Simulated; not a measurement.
# Rh2BaB2, PBE0: a self-consistent calculation at fixed positions

Program: an electronic-structure code (development build), plane waves with its own PAW datasets. The cell is strained, with displaced atoms. It was generated, and needn't be a real material.

## Input

Lengths are in Å, energies in eV and positions fractional. Keys for the starting density, mixing and convergence are left out.

```yaml
crystal:
  lattice:
    - [0.016832, 3.913798, -0.024412]
    - [3.906675, 0.016832, 0.048395]
    - [1.89222, 2.00039, -5.648032]
  atoms:
    - { symbol: Rh, position: [0.747103, 0.281085, 0.500798] }
    - { symbol: Rh, position: [0.227506, 0.79058, 0.489609] }
    - { symbol: Ba, position: [0.982489, 0.045343, 0.003489] }
    - { symbol: B, position: [0.335273, 0.369448, 0.357528] }
    - { symbol: B, position: [0.732865, 0.659679, 0.660394] }
kpoints:
  mp_grid: { grid: [3, 3, 2], shift: [0, 0, 0] }
magnetization:
  spin_polarized: false
scf:
  occupations: { method: fermi_dirac }
hamiltonian:
  pseudopotentials: { kind: paw }
  xc: pbe0
basis:
  ecutwfc: 420
```

## Result

The hybrid ran on the mesh above. Its free energy and density were then corrected to a 5×5×3 mesh, by adding the change that a PBE run showed between the two meshes.

- Free energy: -19076.0157 eV per cell, -3815.2031 eV per atom (its zero depends on the PAW datasets)
- Valence electrons: 50
- k-points at the start of the run: 10
- Spin: not polarised

Electrons near each atom are the smooth valence density's integral over a sphere (radii in Å: Rh 1.40, Ba 1.40, B 1.15). The spheres may overlap, only waves up to 11 Å⁻¹ are summed, and the values aren't ionic charges.

| Atom | Electrons |
|---|---|
| Rh 1 | 16.72 |
| Rh 2 | 16.82 |
| Ba 3 | 7.38 |
| B 4 | 2.99 |
| B 5 | 3.09 |

Long-wave Fourier components of the smooth valence density, as its integral over the cell times exp(-iG·r), in electrons:

| h k l | d, Å | Re | Im |
|---|---|---|---|
| 0 0 1 | 5.658 | -25.4 | -0.89 |
| 0 1 0 | 3.720 | 3.09 | -1.29 |
| 1 0 1 | 3.713 | 0.28 | 0.70 |
| 1 0 0 | 3.684 | 5.14 | 0.89 |
| 0 1 1 | 3.664 | 3.61 | -1.30 |
| 0 0 2 | 2.829 | 22.2 | 1.20 |
| 1 1 1 | 2.777 | -14.7 | 0.83 |
| 1 -1 0 | 2.752 | -14.0 | -5.17 |
| 0 1 -1 | 2.748 | 3.80 | -0.49 |
| 1 0 2 | 2.733 | 7.48 | -0.17 |
| 1 0 -1 | 2.699 | 4.21 | 0.03 |
| 0 1 2 | 2.680 | 3.75 | -1.16 |
| 1 1 0 | 2.501 | 19.0 | -2.65 |
| 1 -1 1 | 2.501 | 18.4 | 6.84 |

This state isn't known to be the ground state.
